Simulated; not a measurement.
# F2Ca2Se2Ni2, a composed functional: a self-consistent calculation at fixed positions

Program: an electronic-structure code (development build), plane waves with its own PAW datasets. The cell is a known structure type with other elements put in, at an estimated volume. It was generated, and needn't be a real material.

## Input

Lengths are in Å, energies in eV and positions fractional. Keys for the starting density, mixing and convergence are left out.

```yaml
crystal:
  lattice:
    - [3.89952485, 0.0, 0.0]
    - [0.0, 3.89952485, 0.0]
    - [0.0, 0.0, 8.48624247]
  atoms:
    - { symbol: F, position: [0.25, 0.75, 0.5] }
    - { symbol: F, position: [0.75, 0.25, 0.5] }
    - { symbol: Ca, position: [0.25, 0.25, 0.1601] }
    - { symbol: Ca, position: [0.75, 0.75, 0.8399] }
    - { symbol: Se, position: [0.25, 0.25, 0.6708] }
    - { symbol: Se, position: [0.75, 0.75, 0.3292] }
    - { symbol: Ni, position: [0.25, 0.75, 0.0] }
    - { symbol: Ni, position: [0.75, 0.25, 0.0] }
kpoints:
  mp_grid: { grid: [5, 5, 2], shift: [0.0, 0.0, 0.0] }
magnetization:
  spin_polarized: false
scf:
  occupations: { method: fermi_dirac }
  lower_state_search: "off"
hamiltonian:
  pseudopotentials: { kind: paw }
  xc: { exchange: { b88: 0.52, rpbe: 0.48 }, correlation: pbe }
basis:
  ecutwfc: 420
```

## Result

- Free energy: -27905.1401 eV per cell, -3488.1425 eV per atom (its zero depends on the PAW datasets)
- Energy extrapolated to zero smearing: -27905.0386 eV per cell
- Valence electrons: 102
- k-points at the start of the run: 12
- Spin: not polarised

Electrons near each atom are the smooth valence density's integral over a sphere (radii in Å: F 0.96, Ca 1.40, Se 1.40, Ni 1.38). The spheres may overlap, only waves up to 11 Å⁻¹ are summed, and the values aren't ionic charges.

| Atom | Electrons |
|---|---|
| F 1 | 6.59 |
| F 2 | 6.59 |
| Ca 3 | 8.96 |
| Ca 4 | 8.96 |
| Se 5 | 14.63 |
| Se 6 | 14.63 |
| Ni 7 | 17.72 |
| Ni 8 | 17.72 |

Long-wave Fourier components of the smooth valence density, as its integral over the cell times exp(-iG·r), in electrons:

| h k l | d, Å | Re | Im |
|---|---|---|---|
| 0 0 1 | 8.486 | 16.3 | 0.00 |
| 0 0 2 | 4.243 | 23.2 | 0.00 |
| 0 1 1 | 3.543 | 10.2 | 0.00 |
| 0 1 -1 | 3.543 | -10.2 | 0.00 |
| 1 0 1 | 3.543 | 10.2 | 0.00 |
| 1 0 -1 | 3.543 | -10.2 | 0.00 |
| 0 1 2 | 2.871 | -27.4 | 0.00 |
| 0 1 -2 | 2.871 | 27.4 | 0.00 |
| 1 0 2 | 2.871 | -27.4 | 0.00 |
| 1 0 -2 | 2.871 | 27.4 | 0.00 |
| 0 0 3 | 2.829 | 26.0 | 0.00 |
| 1 1 0 | 2.757 | 5.81 | 0.00 |
| 1 -1 0 | 2.757 | -5.81 | 0.00 |
| 1 1 1 | 2.622 | 19.2 | 0.00 |

This state isn't known to be the ground state.
